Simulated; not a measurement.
# SiPb, PBE: a self-consistent calculation at fixed positions

Program: an electronic-structure code (development build), plane waves with its own PAW datasets. The cell is a known structure type with other elements put in, at an estimated volume. It was generated, and needn't be a real material.

## Input

Lengths are in Å, energies in eV and positions fractional. Keys for the starting density, mixing and convergence are left out.

```yaml
crystal:
  lattice:
    - [4.129897, 0.0, 0.0]
    - [0.0, 4.129897, 0.0]
    - [0.0, 0.0, 5.128524]
  atoms:
    - { symbol: Si, position: [0.5, 0.5, 0.5] }
    - { symbol: Pb, position: [0.0, 0.0, 0.0] }
kpoints:
  mp_grid: { grid: [4, 4, 4], shift: [0.0, 0.0, 0.0] }
magnetization:
  spin_polarized: false
scf:
  occupations: { method: fermi_dirac }
  lower_state_search: "off"
hamiltonian:
  pseudopotentials: { kind: paw }
  xc: pbe
basis:
  ecutwfc: 420
```

## Result

- Free energy: -12539.4078 eV per cell, -6269.7039 eV per atom (its zero depends on the PAW datasets)
- Energy extrapolated to zero smearing: -12539.3839 eV per cell
- Valence electrons: 18
- k-points at the start of the run: 18
- Spin: not polarised

Electrons near each atom are the smooth valence density's integral over a sphere (radii in Å: Si 1.40, Pb 1.40). The spheres may overlap, only waves up to 11 Å⁻¹ are summed, and the values aren't ionic charges.

| Atom | Electrons |
|---|---|
| Si 1 | 2.54 |
| Pb 2 | 11.76 |

Long-wave Fourier components of the smooth valence density, as its integral over the cell times exp(-iG·r), in electrons:

| h k l | d, Å | Re | Im |
|---|---|---|---|
| 0 0 1 | 5.128 | 8.34 | 0.00 |
| 0 1 0 | 4.130 | 7.72 | 0.00 |
| 1 0 0 | 4.130 | 7.72 | 0.00 |
| 0 1 1 | 3.217 | 9.03 | 0.00 |
| 0 1 -1 | 3.217 | 9.03 | 0.00 |
| 1 0 1 | 3.217 | 9.03 | 0.00 |
| 1 0 -1 | 3.217 | 9.03 | 0.00 |
| 1 1 0 | 2.920 | 8.05 | 0.00 |
| 1 -1 0 | 2.920 | 8.05 | 0.00 |
| 0 0 2 | 2.564 | 6.70 | 0.00 |
| 1 1 1 | 2.538 | 5.69 | 0.00 |
| 1 1 -1 | 2.538 | 5.69 | 0.00 |
| 1 -1 1 | 2.538 | 5.69 | 0.00 |
| 1 -1 -1 | 2.538 | 5.69 | 0.00 |

This state isn't known to be the ground state.
